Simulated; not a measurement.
# H2Y2C, a composed functional: a self-consistent calculation at fixed positions

Program: an electronic-structure code (development build), plane waves with its own PAW datasets. The cell is strained, with displaced atoms. It was generated, and needn't be a real material.

## Input

Lengths are in Å, energies in eV and positions fractional. Keys for the starting density, mixing and convergence are left out.

```yaml
crystal:
  lattice:
    - [1.931394, 3.321507, 0.020026]
    - [-1.855546, 3.277716, -0.018921]
    - [0.063897, 0.001047, 6.154843]
  atoms:
    - { symbol: H, position: [0.355993, 0.337113, 0.60151] }
    - { symbol: H, position: [0.603215, 0.713611, 0.365015] }
    - { symbol: "Y", position: [0.3264, 0.31694, 0.209004] }
    - { symbol: "Y", position: [0.740074, 0.625874, 0.808971] }
    - { symbol: C, position: [0.077954, 0.945786, 0.996953] }
kpoints:
  mp_grid: { grid: [3, 3, 2], shift: [0, 0, 0] }
magnetization:
  spin_polarized: false
scf:
  occupations: { method: fermi_dirac, width: 0.0147 }
hamiltonian:
  pseudopotentials: { kind: paw }
  xc: { preset: r2scan0, exx: 0.083 }
basis:
  ecutwfc: 500
```

## Result

The hybrid ran on the mesh above. Its free energy and density were then corrected to a 5×6×3 mesh, by adding the change that an r2SCAN run showed between the two meshes.

- Free energy: -8005.3499 eV per cell, -1601.0700 eV per atom (its zero depends on the PAW datasets)
- Valence electrons: 28
- k-points at the start of the run: 10
- Spin: not polarised

Electrons near each atom are the smooth valence density's integral over a sphere (radii in Å: H 0.66, Y 1.40, C 1.06). The spheres may overlap, only waves up to 11 Å⁻¹ are summed, and the values aren't ionic charges.

| Atom | Electrons |
|---|---|
| H 1 | 0.65 |
| H 2 | 0.66 |
| Y 3 | 8.87 |
| Y 4 | 8.86 |
| C 5 | 3.73 |

Long-wave Fourier components of the smooth valence density, as its integral over the cell times exp(-iG·r), in electrons:

| h k l | d, Å | Re | Im |
|---|---|---|---|
| 0 0 1 | 6.154 | 7.83 | -0.39 |
| 1 0 0 | 3.317 | -1.78 | -0.91 |
| 1 1 0 | 3.299 | -5.32 | -0.18 |
| 0 1 0 | 3.251 | -4.37 | -0.10 |
| 0 0 2 | 3.077 | -5.95 | 1.12 |
| 1 0 1 | 2.942 | -6.11 | 1.96 |
| 1 1 -1 | 2.908 | -5.55 | -0.88 |
| 1 1 1 | 2.908 | 7.23 | -0.81 |
| 1 0 -1 | 2.898 | 10.5 | -2.53 |
| 0 1 -1 | 2.896 | 7.75 | 2.34 |
| 0 1 1 | 2.854 | -5.80 | -0.40 |
| 1 0 2 | 2.276 | -1.86 | -0.23 |
| 0 1 -2 | 2.255 | 8.90 | 2.02 |
| 1 1 -2 | 2.250 | 0.95 | 0.06 |

This state isn't known to be the ground state.
